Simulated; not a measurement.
# O4ErBi2I, PBE: a self-consistent calculation at fixed positions

Program: an electronic-structure code (development build), plane waves with its own PAW datasets. The cell is a known structure type with other elements put in, at an estimated volume. It was generated, and needn't be a real material.

## Input

Lengths are in Å, energies in eV and positions fractional. Keys for the starting density, mixing and convergence are left out.

```yaml
crystal:
  lattice:
    - [3.94881618, 0.0, 0.0]
    - [0.0, 3.94881618, 0.0]
    - [0.0, 0.0, 9.65963657]
  atoms:
    - { symbol: O, position: [0.5, 0.0, 0.855] }
    - { symbol: O, position: [0.0, 0.5, 0.855] }
    - { symbol: O, position: [0.5, 0.0, 0.145] }
    - { symbol: O, position: [0.0, 0.5, 0.145] }
    - { symbol: Er, position: [0.0, 0.0, 0.0], spin: 3.0 }
    - { symbol: Bi, position: [0.5, 0.5, 0.7403] }
    - { symbol: Bi, position: [0.5, 0.5, 0.2597] }
    - { symbol: I, position: [0.0, 0.0, 0.5] }
kpoints:
  mp_grid: { grid: [5, 5, 2], shift: [0.0, 0.0, 0.5] }
magnetization:
  spin_polarized: true
scf:
  occupations: { method: fermi_dirac }
hamiltonian:
  pseudopotentials: { kind: paw }
  xc: pbe
basis:
  ecutwfc: 420
```

## Result

- Free energy: -46667.6507 eV per cell, -5833.4563 eV per atom (its zero depends on the PAW datasets)
- Energy extrapolated to zero smearing: -46667.6445 eV per cell
- Valence electrons: 93
- k-points at the start of the run: 25 (the crystal's symmetry wasn't imposed)
- Spin: collinear
- Total spin moment of the cell: about 3.0 μB

Electrons near each atom are the smooth valence density's integral over a sphere (radii in Å: O 0.95, Er 1.40, Bi 1.40, I 1.40). The spheres may overlap, only waves up to 11 Å⁻¹ are summed, and the values aren't ionic charges. The spin moments are the program's own, from other spheres that don't overlap.

| Atom | Electrons | Spin moment, μB |
|---|---|---|
| O 1 | 5.66 | 0.02 |
| O 2 | 5.66 | 0.03 |
| O 3 | 5.66 | 0.02 |
| O 4 | 5.66 | 0.03 |
| Er 5 | 19.82 | 2.86 |
| Bi 6 | 12.69 | 0.00 |
| Bi 7 | 12.69 | 0.00 |
| I 8 | 15.12 | 0.00 |

Long-wave Fourier components of the smooth valence density, as its integral over the cell times exp(-iG·r), in electrons:

| h k l | d, Å | Re | Im |
|---|---|---|---|
| 0 0 1 | 9.660 | 17.5 | 0.00 |
| 0 0 2 | 4.830 | 4.10 | 0.00 |
| 0 1 0 | 3.949 | 9.37 | 0.00 |
| 1 0 0 | 3.949 | 9.36 | 0.00 |
| 0 1 1 | 3.655 | 5.61 | 0.00 |
| 0 1 -1 | 3.655 | 5.61 | 0.00 |
| 1 0 1 | 3.655 | 5.61 | 0.00 |
| 1 0 -1 | 3.655 | 5.62 | 0.00 |
| 0 0 3 | 3.220 | -9.92 | 0.00 |
| 0 1 2 | 3.057 | 40.8 | 0.00 |
| 0 1 -2 | 3.057 | 40.8 | 0.00 |
| 1 0 2 | 3.057 | 40.8 | 0.00 |
| 1 0 -2 | 3.057 | 40.8 | 0.00 |
| 1 1 0 | 2.792 | 20.4 | 0.00 |

This state isn't known to be the ground state. An open f shell has many self-consistent states, and a run often ends in a higher one.
